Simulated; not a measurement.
# BaMnO3, r2SCAN0: a self-consistent calculation at fixed positions

Program: an electronic-structure code (development build), plane waves with its own PAW datasets. The cell is a known structure type with other elements put in, at an estimated volume. It was generated, and needn't be a real material.

## Input

Lengths are in Å, energies in eV and positions fractional. Keys for the starting density, mixing and convergence are left out.

```yaml
crystal:
  lattice:
    - [4.03036176, 0.0, 0.0]
    - [0.01125465, 4.03034152, 0.0]
    - [0.01125465, 0.01122428, 4.0303314]
  atoms:
    - { symbol: Ba, position: [0.0, 0.0, 0.0], spin: 0.0 }
    - { symbol: Mn, position: [0.488, 0.488, 0.488], spin: 4.5 }
    - { symbol: O, position: [0.5116, 0.5116, 0.0195], spin: 0.0 }
    - { symbol: O, position: [0.0195, 0.5116, 0.5116], spin: 0.0 }
    - { symbol: O, position: [0.5116, 0.0195, 0.5116], spin: 0.0 }
kpoints:
  mp_grid: { grid: [3, 3, 3], shift: [0, 0, 0] }
magnetization:
  spin_polarized: true
scf:
  occupations: { method: gaussian, width: 0.0172 }
hamiltonian:
  pseudopotentials: { kind: paw }
  xc: r2scan0
basis:
  ecutwfc: 500
```

## Result

The hybrid ran on the mesh above. Its free energy and density were then corrected to a 5×5×5 mesh, by adding the change that an r2SCAN run showed between the two meshes.

- Free energy: -11575.3557 eV per cell, -2315.0711 eV per atom (its zero depends on the PAW datasets)
- Valence electrons: 43
- k-points at the start of the run: 6
- Spin: collinear
- Total spin moment of the cell: about 3.0 μB

Electrons near each atom are the smooth valence density's integral over a sphere (radii in Å: Ba 1.40, Mn 1.40, O 0.95). The spheres may overlap, only waves up to 11 Å⁻¹ are summed, and the values aren't ionic charges. The spin moments are the program's own, from other spheres that don't overlap.

| Atom | Electrons | Spin moment, μB |
|---|---|---|
| Ba 1 | 7.39 | 0.00 |
| Mn 2 | 14.88 | 2.98 |
| O 3 | 5.69 | -0.12 |
| O 4 | 5.69 | -0.12 |
| O 5 | 5.69 | -0.12 |

Long-wave Fourier components of the smooth valence density, as the integral over the cell of the density times exp(-iG·r), in electrons:

| h k l | d, Å | Re | Im |
|---|---|---|---|
| 0 0 1 | 4.030 | -11.5 | -0.79 |
| 1 0 0 | 4.030 | -11.5 | -0.79 |
| 0 1 0 | 4.030 | -11.5 | -0.79 |
| 1 0 1 | 2.854 | 8.52 | 2.61 |
| 0 1 1 | 2.854 | 8.52 | 2.61 |
| 1 1 0 | 2.854 | 8.52 | 2.61 |
| 0 1 -1 | 2.846 | 8.45 | 0.00 |
| 1 0 -1 | 2.846 | 8.45 | 0.00 |
| 1 -1 0 | 2.846 | 8.45 | 0.00 |
| 1 1 1 | 2.333 | 4.10 | -4.92 |
| 1 1 -1 | 2.325 | 4.26 | -1.65 |
| 1 -1 1 | 2.325 | 4.26 | -1.65 |
| 1 -1 -1 | 2.325 | 4.26 | 1.65 |
| 0 0 2 | 2.015 | 17.4 | -0.52 |

This state isn't known to be the ground state. The atoms' spin moments are those before the correction to the finer mesh.
